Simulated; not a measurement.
# CH4, r2SCAN: a self-consistent calculation at fixed positions

Program: an electronic-structure code (development build), plane waves with its own PAW datasets. The system is an isolated atom, molecule or cluster in a periodic box.

## Input

Lengths are in Å, energies in eV and positions fractional. Keys for the starting density, mixing and convergence are left out.

```yaml
crystal:
  lattice:
    - [10.758884, 0.0, 0.0]
    - [0.0, 10.611275, 0.0]
    - [0.0, 0.0, 10.625757]
  atoms:
    - { symbol: C, position: [0.488210947, 0.521951259, 0.51650532] }
    - { symbol: H, position: [0.519138361, 0.422934844, 0.497714405] }
    - { symbol: H, position: [0.582867746, 0.577065156, 0.544941324] }
    - { symbol: H, position: [0.417132254, 0.546921596, 0.577641616] }
    - { symbol: H, position: [0.467519845, 0.543368758, 0.422358384] }
kpoints:
  mp_grid: { grid: [1, 1, 1], shift: [0.0, 0.0, 0.0] }
magnetization:
  spin_polarized: false
scf:
  occupations: { method: fermi_dirac }
  lower_state_search: "off"
hamiltonian:
  pseudopotentials: { kind: paw }
  xc: r2scan
basis:
  ecutwfc: 500
```

## Result

- Free energy: -316.1863 eV per cell, -63.2373 eV per atom (its zero depends on the PAW datasets)
- Energy extrapolated to zero smearing: -316.1863 eV per cell
- Valence electrons: 8
- k-points at the start of the run: 1
- Spin: not polarised

Electrons near each atom are the smooth valence density's integral over a sphere (radii in Å: C 1.06, H 0.66). The spheres may overlap, only waves up to 11 Å⁻¹ are summed, and the values aren't ionic charges.

| Atom | Electrons |
|---|---|
| C 1 | 4.55 |
| H 2 | 0.84 |
| H 3 | 0.74 |
| H 4 | 0.93 |
| H 5 | 0.93 |

Long-wave Fourier components of the smooth valence density, as its integral over the cell times exp(-iG·r), in electrons:

| h k l | d, Å | Re | Im |
|---|---|---|---|
| 1 0 0 | 10.759 | -7.42 | -0.36 |
| 0 0 1 | 10.626 | -7.42 | 0.67 |
| 0 1 0 | 10.611 | -7.36 | 1.06 |
| 1 0 1 | 7.560 | 6.91 | -0.27 |
| 1 0 -1 | 7.560 | 6.88 | 0.86 |
| 1 1 0 | 7.555 | 6.88 | -0.56 |
| 1 -1 0 | 7.555 | 6.79 | 1.32 |
| 0 1 1 | 7.508 | 6.67 | -1.56 |
| 0 1 -1 | 7.508 | 6.99 | -0.35 |
| 1 1 1 | 6.157 | -6.28 | 1.02 |
| 1 1 -1 | 6.157 | -6.50 | 0.03 |
| 1 -1 1 | 6.157 | -6.48 | -0.62 |
| 1 -1 -1 | 6.157 | -6.16 | -1.69 |
| 2 0 0 | 5.379 | 5.94 | 0.64 |

This state isn't known to be the ground state.
